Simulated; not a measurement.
# SnH6Lu2O6, r2SCAN: a self-consistent calculation at fixed positions

Program: an electronic-structure code (development build), plane waves with its own PAW datasets. The cell is a slab in vacuum. It was generated, and needn't be a real material.

## Input

Lengths are in Å, energies in eV and positions fractional. Keys for the starting density, mixing and convergence are left out.

```yaml
crystal:
  lattice:
    - [5.425253, 0.0, 0.0]
    - [0.01291, -5.918944, 0.0]
    - [0.0, 0.0, 20.1307267]
  atoms:
    - { symbol: Sn, position: [0.09614, 0.867771, 0.45247223] }
    - { symbol: H, position: [0.394178, 0.59118, 0.49139746] }
    - { symbol: H, position: [0.114625, 0.928043, 0.5777599] }
    - { symbol: H, position: [0.46638, 0.080533, 0.46495036] }
    - { symbol: H, position: [0.79852, 0.149621, 0.4222401] }
    - { symbol: H, position: [0.451231, 0.312637, 0.53965846] }
    - { symbol: H, position: [0.74356, 0.649392, 0.45211074] }
    - { symbol: Lu, position: [0.57273, 0.85929, 0.57069941] }
    - { symbol: Lu, position: [0.964989, 0.36509, 0.54573765] }
    - { symbol: O, position: [0.385545, 0.662959, 0.46013363] }
    - { symbol: O, position: [0.071705, 0.800221, 0.54979674] }
    - { symbol: O, position: [0.309158, 0.112082, 0.47902251] }
    - { symbol: O, position: [0.788411, 0.068504, 0.46470227] }
    - { symbol: O, position: [0.478743, 0.426808, 0.55928213] }
    - { symbol: O, position: [0.898917, 0.61476, 0.43776215] }
kpoints:
  mp_grid: { grid: [4, 3, 1], shift: [0.0, 0.0, 0.0] }
magnetization:
  spin_polarized: false
scf:
  occupations: { method: fermi_dirac }
  lower_state_search: "off"
hamiltonian:
  pseudopotentials: { kind: paw }
  xc: r2scan
efield:
  axis: 3
  dipole_correction: true
basis:
  ecutwfc: 500
```

## Result

- Free energy: -39027.2055 eV per cell, -2601.8137 eV per atom (its zero depends on the PAW datasets)
- Energy extrapolated to zero smearing: -39027.0919 eV per cell
- Valence electrons: 106
- k-points at the start of the run: 7
- Spin: not polarised

Electrons near each atom are the smooth valence density's integral over a sphere (radii in Å: Sn 1.40, H 0.66, Lu 1.40, O 0.95). The spheres may overlap, only waves up to 11 Å⁻¹ are summed, and the values aren't ionic charges.

| Atom | Electrons |
|---|---|
| Sn 1 | 13.23 |
| H 2 | 1.83 |
| H 3 | 1.06 |
| H 4 | 1.21 |
| H 5 | 1.01 |
| H 6 | 1.65 |
| H 7 | 1.22 |
| Lu 8 | 22.57 |
| Lu 9 | 22.54 |
| O 10 | 6.14 |
| O 11 | 5.93 |
| O 12 | 6.00 |
| O 13 | 5.90 |
| O 14 | 6.00 |
| O 15 | 6.01 |

Long-wave Fourier components of the smooth valence density, as its integral over the cell times exp(-iG·r), in electrons:

| h k l | d, Å | Re | Im |
|---|---|---|---|
| 0 0 1 | 20.131 | -98.9 | 11.4 |
| 0 0 2 | 10.065 | 79.5 | -19.9 |
| 0 0 3 | 6.710 | -52.3 | 23.7 |
| 0 1 0 | 5.919 | 6.67 | 14.1 |
| 0 1 1 | 5.679 | -4.98 | -13.1 |
| 0 1 -1 | 5.679 | -6.65 | -11.4 |
| 1 0 0 | 5.425 | 8.72 | 4.52 |
| 1 0 1 | 5.238 | -13.7 | -9.60 |
| 1 0 -1 | 5.238 | -4.37 | 2.44 |
| 0 1 2 | 5.102 | 1.49 | 9.61 |
| 0 1 -2 | 5.102 | 5.72 | 4.91 |
| 0 0 4 | 5.033 | 22.9 | -22.5 |
| 1 0 2 | 4.776 | 18.3 | 11.1 |
| 1 0 -2 | 4.776 | 1.38 | -9.06 |

This state isn't known to be the ground state.
